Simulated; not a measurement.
# Pa, r2SCAN: a self-consistent calculation at fixed positions

Program: an electronic-structure code (development build), plane waves with its own PAW datasets. The cell is a known structure type with other elements put in, at an estimated volume. It was generated, and needn't be a real material.

## Input

Lengths are in Å, energies in eV and positions fractional. Keys for the starting density, mixing and convergence are left out.

```yaml
crystal:
  lattice:
    - [-1.891305, 1.891305, 1.891305]
    - [1.891305, -1.891305, 1.891305]
    - [1.891305, 1.891305, -1.891305]
  atoms:
    - { symbol: Pa, position: [0.0, 0.0, 0.0] }
kpoints:
  mp_grid: { grid: [7, 7, 7], shift: [0.5, 0.5, 0.5] }
magnetization:
  spin_polarized: false
scf:
  occupations: { method: fermi_dirac }
  lower_state_search: "off"
hamiltonian:
  pseudopotentials: { kind: paw }
  xc: r2scan
basis:
  ecutwfc: 500
```

## Result

- Free energy: -13657.3360 eV per cell, -13657.3360 eV per atom (its zero depends on the PAW datasets)
- Energy extrapolated to zero smearing: -13657.2865 eV per cell
- Valence electrons: 13
- k-points at the start of the run: 20
- Spin: not polarised

Electrons near each atom are the smooth valence density's integral over a sphere (radii in Å: Pa 1.40). The spheres may overlap, only waves up to 11 Å⁻¹ are summed, and the values aren't ionic charges.

| Atom | Electrons |
|---|---|
| Pa 1 | 9.85 |

Long-wave Fourier components of the smooth valence density, as its integral over the cell times exp(-iG·r), in electrons:

| h k l | d, Å | Re | Im |
|---|---|---|---|
| 0 0 1 | 2.675 | 3.62 | 0.00 |
| 0 1 0 | 2.675 | 3.62 | 0.00 |
| 0 1 -1 | 2.675 | 3.62 | 0.00 |
| 1 0 0 | 2.675 | 3.62 | 0.00 |
| 1 0 -1 | 2.675 | 3.62 | 0.00 |
| 1 -1 0 | 2.675 | 3.62 | 0.00 |
| 1 1 -1 | 1.891 | 1.28 | 0.00 |
| 1 -1 1 | 1.891 | 1.28 | 0.00 |
| 1 -1 -1 | 1.891 | 1.28 | 0.00 |
| 0 1 1 | 1.544 | 0.32 | 0.00 |
| 0 1 -2 | 1.544 | 0.32 | 0.00 |
| 1 0 1 | 1.544 | 0.32 | 0.00 |
| 1 0 -2 | 1.544 | 0.32 | 0.00 |
| 1 -2 0 | 1.544 | 0.32 | 0.00 |

This state isn't known to be the ground state.
